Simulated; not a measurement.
# BiCoO3, a composed functional: a self-consistent calculation at fixed positions

Program: an electronic-structure code (development build), plane waves with its own PAW datasets. The cell is a known structure type with other elements put in, at an estimated volume. It was generated, and needn't be a real material.

## Input

Lengths are in Å, energies in eV and positions fractional. Keys for the starting density, mixing and convergence are left out.

```yaml
crystal:
  lattice:
    - [3.9416601, 0.0, 0.0]
    - [0.0, 3.9416601, 0.0]
    - [0.0, 0.0, 4.02044523]
  atoms:
    - { symbol: Bi, position: [0.0, 0.0, 0.0] }
    - { symbol: Co, position: [0.5, 0.5, 0.523], spin: 3.0 }
    - { symbol: O, position: [0.5, 0.5, 0.066] }
    - { symbol: O, position: [0.5, 0.0, 0.567] }
    - { symbol: O, position: [0.0, 0.5, 0.567] }
kpoints:
  mp_grid: { grid: [5, 5, 5], shift: [0, 0, 0] }
magnetization:
  spin_polarized: true
scf:
  occupations: { method: fermi_dirac }
hamiltonian:
  pseudopotentials: { kind: paw }
  xc: { exchange: pbe, correlation: pbe, exx: { coeff: 0.264 } }
basis:
  ecutwfc: 420
```

## Result

- Free energy: -19220.2397 eV per cell, -3844.0479 eV per atom (its zero depends on the PAW datasets)
- Energy extrapolated to zero smearing: -19220.2397 eV per cell
- Valence electrons: 50
- k-points at the start of the run: 18
- Spin: collinear
- Total spin moment of the cell: about 4.0 μB

Electrons near each atom are the smooth valence density's integral over a sphere (radii in Å: Bi 1.40, Co 1.39, O 0.95). The spheres may overlap, only waves up to 11 Å⁻¹ are summed, and the values aren't ionic charges. The spin moments are the program's own, from other spheres that don't overlap.

| Atom | Electrons | Spin moment, μB |
|---|---|---|
| Bi 1 | 12.25 | -0.01 |
| Co 2 | 17.04 | 3.06 |
| O 3 | 5.68 | 0.30 |
| O 4 | 5.68 | 0.20 |
| O 5 | 5.68 | 0.20 |

Long-wave Fourier components of the smooth valence density, as its integral over the cell times exp(-iG·r), in electrons:

| h k l | d, Å | Re | Im |
|---|---|---|---|
| 0 0 1 | 4.020 | -8.59 | 4.16 |
| 0 1 0 | 3.942 | -9.10 | 0.00 |
| 1 0 0 | 3.942 | -9.10 | 0.00 |
| 0 1 1 | 2.815 | 15.1 | 0.05 |
| 0 1 -1 | 2.815 | 15.1 | -0.05 |
| 1 0 1 | 2.815 | 15.1 | 0.05 |
| 1 0 -1 | 2.815 | 15.1 | -0.05 |
| 1 1 0 | 2.787 | 14.6 | 0.00 |
| 1 -1 0 | 2.787 | 14.6 | 0.00 |
| 1 1 1 | 2.291 | 5.04 | -2.93 |
| 1 1 -1 | 2.291 | 5.04 | 2.93 |
| 1 -1 1 | 2.291 | 5.04 | -2.93 |
| 1 -1 -1 | 2.291 | 5.04 | 2.93 |
| 0 0 2 | 2.010 | 19.8 | -9.55 |

This state isn't known to be the ground state.
